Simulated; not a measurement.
# Cs2Y2Cd2Se6, a composed functional: a self-consistent calculation at fixed positions

Program: an electronic-structure code (development build), plane waves with its own PAW datasets. The cell is strained, with displaced atoms. It was generated, and needn't be a real material.

## Input

Lengths are in Å, energies in eV and positions fractional. Keys for the starting density, mixing and convergence are left out.

```yaml
crystal:
  lattice:
    - [4.146149, -0.056499, -0.079424]
    - [2.178505, -8.042203, -0.383088]
    - [0.207318, -0.480318, -10.9135]
  atoms:
    - { symbol: Cs, position: [0.719966, 0.526337, 0.742867] }
    - { symbol: Cs, position: [0.253856, 0.494105, 0.242508] }
    - { symbol: "Y", position: [0.977436, 0.995365, 0.996055] }
    - { symbol: "Y", position: [0.011028, 0.998783, 0.50855] }
    - { symbol: Cd, position: [0.448441, 0.083299, 0.748533] }
    - { symbol: Cd, position: [0.555655, 0.904694, 0.25194] }
    - { symbol: Se, position: [0.378583, 0.228895, 0.950056] }
    - { symbol: Se, position: [0.601834, 0.758408, 0.459665] }
    - { symbol: Se, position: [0.605231, 0.774088, 0.034369] }
    - { symbol: Se, position: [0.366526, 0.243123, 0.541031] }
    - { symbol: Se, position: [0.066394, 0.878839, 0.757238] }
    - { symbol: Se, position: [0.974793, 0.111344, 0.245738] }
kpoints:
  mp_grid: { grid: [5, 3, 2], shift: [0.0, 0.5, 0.5] }
magnetization:
  spin_polarized: false
scf:
  occupations: { method: fermi_dirac }
  lower_state_search: "off"
hamiltonian:
  pseudopotentials: { kind: paw }
  xc: { exchange: { slater: 0.31, b88: 0.69 }, correlation: lyp }
basis:
  ecutwfc: 420
```

## Result

- Free energy: -67900.2250 eV per cell, -5658.3521 eV per atom (its zero depends on the PAW datasets)
- Energy extrapolated to zero smearing: -67900.2250 eV per cell
- Valence electrons: 176
- k-points at the start of the run: 15
- Spin: not polarised

Electrons near each atom are the smooth valence density's integral over a sphere (radii in Å: Cs 1.40, Y 1.40, Cd 1.40, Se 1.40). The spheres may overlap, only waves up to 11 Å⁻¹ are summed, and the values aren't ionic charges.

| Atom | Electrons |
|---|---|
| Cs 1 | 6.69 |
| Cs 2 | 6.68 |
| Y 3 | 8.91 |
| Y 4 | 8.82 |
| Cd 5 | 18.95 |
| Cd 6 | 18.91 |
| Se 7 | 15.13 |
| Se 8 | 15.14 |
| Se 9 | 15.14 |
| Se 10 | 15.10 |
| Se 11 | 15.19 |
| Se 12 | 15.11 |

Long-wave Fourier components of the smooth valence density, as its integral over the cell times exp(-iG·r), in electrons:

| h k l | d, Å | Re | Im |
|---|---|---|---|
| 0 0 1 | 10.877 | 0.64 | 2.31 |
| 0 1 0 | 7.989 | 64.1 | 3.11 |
| 0 1 1 | 6.721 | 16.5 | 1.59 |
| 0 1 -1 | 6.190 | -10.2 | -0.34 |
| 0 0 2 | 5.439 | -9.49 | 1.31 |
| 0 1 2 | 4.687 | -19.2 | 0.51 |
| 0 1 -2 | 4.326 | -16.8 | -1.80 |
| 1 1 0 | 4.034 | -31.4 | -4.83 |
| 0 2 0 | 3.995 | -10.9 | 1.22 |
| 1 0 0 | 3.987 | -30.8 | -5.20 |
| 0 2 1 | 3.859 | 7.89 | 0.49 |
| 1 1 1 | 3.855 | -17.5 | 2.70 |
| 1 0 1 | 3.760 | 17.7 | 0.32 |
| 1 0 -1 | 3.727 | -16.3 | 3.36 |

This state isn't known to be the ground state.
